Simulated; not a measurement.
# YSi2Rh2, RPBE: a self-consistent calculation at fixed positions

Program: an electronic-structure code (development build), plane waves with its own PAW datasets. The cell is a known structure type with other elements put in, at an estimated volume. It was generated, and needn't be a real material.

## Input

Lengths are in Å, energies in eV and positions fractional. Keys for the starting density, mixing and convergence are left out.

```yaml
crystal:
  lattice:
    - [0.0, 4.0647463, 0.0]
    - [4.0647463, 0.0, 0.0]
    - [2.03237315, 2.03237315, -5.05591839]
  atoms:
    - { symbol: "Y", position: [0.0, 0.0, 0.0] }
    - { symbol: Si, position: [0.378, 0.378, 0.244] }
    - { symbol: Si, position: [0.622, 0.622, 0.756] }
    - { symbol: Rh, position: [0.75, 0.25, 0.5] }
    - { symbol: Rh, position: [0.25, 0.75, 0.5] }
kpoints:
  mp_grid: { grid: [5, 5, 4], shift: [0.0, 0.0, 0.5] }
magnetization:
  spin_polarized: false
scf:
  occupations: { method: fermi_dirac, width: 0.0192 }
  lower_state_search: "off"
hamiltonian:
  pseudopotentials: { kind: paw }
  xc: rpbe
basis:
  ecutwfc: 420
```

## Result

- Free energy: -17959.5339 eV per cell, -3591.9068 eV per atom (its zero depends on the PAW datasets)
- Energy extrapolated to zero smearing: -17959.5316 eV per cell
- Valence electrons: 53
- k-points at the start of the run: 30
- Spin: not polarised

Electrons near each atom are the smooth valence density's integral over a sphere (radii in Å: Y 1.40, Si 1.40, Rh 1.40). The spheres may overlap, only waves up to 11 Å⁻¹ are summed, and the values aren't ionic charges.

| Atom | Electrons |
|---|---|
| Y 1 | 8.83 |
| Si 2 | 3.83 |
| Si 3 | 3.83 |
| Rh 4 | 16.54 |
| Rh 5 | 16.54 |

Long-wave Fourier components of the smooth valence density, as its integral over the cell times exp(-iG·r), in electrons:

| h k l | d, Å | Re | Im |
|---|---|---|---|
| 0 0 1 | 5.056 | -20.3 | 0.00 |
| 0 1 0 | 3.771 | 4.00 | 0.00 |
| 0 1 1 | 3.771 | 3.99 | 0.00 |
| 1 0 0 | 3.771 | 4.00 | 0.00 |
| 1 0 1 | 3.771 | 3.99 | 0.00 |
| 1 1 1 | 2.874 | -13.9 | 0.00 |
| 1 -1 0 | 2.874 | -13.9 | 0.00 |
| 0 1 2 | 2.595 | 5.18 | 0.00 |
| 0 1 -1 | 2.595 | 5.18 | 0.00 |
| 1 0 2 | 2.595 | 5.18 | 0.00 |
| 1 0 -1 | 2.595 | 5.18 | 0.00 |
| 0 0 2 | 2.528 | 21.1 | 0.00 |
| 1 1 0 | 2.499 | 22.0 | 0.00 |
| 1 1 2 | 2.499 | 22.0 | 0.00 |

This state isn't known to be the ground state.
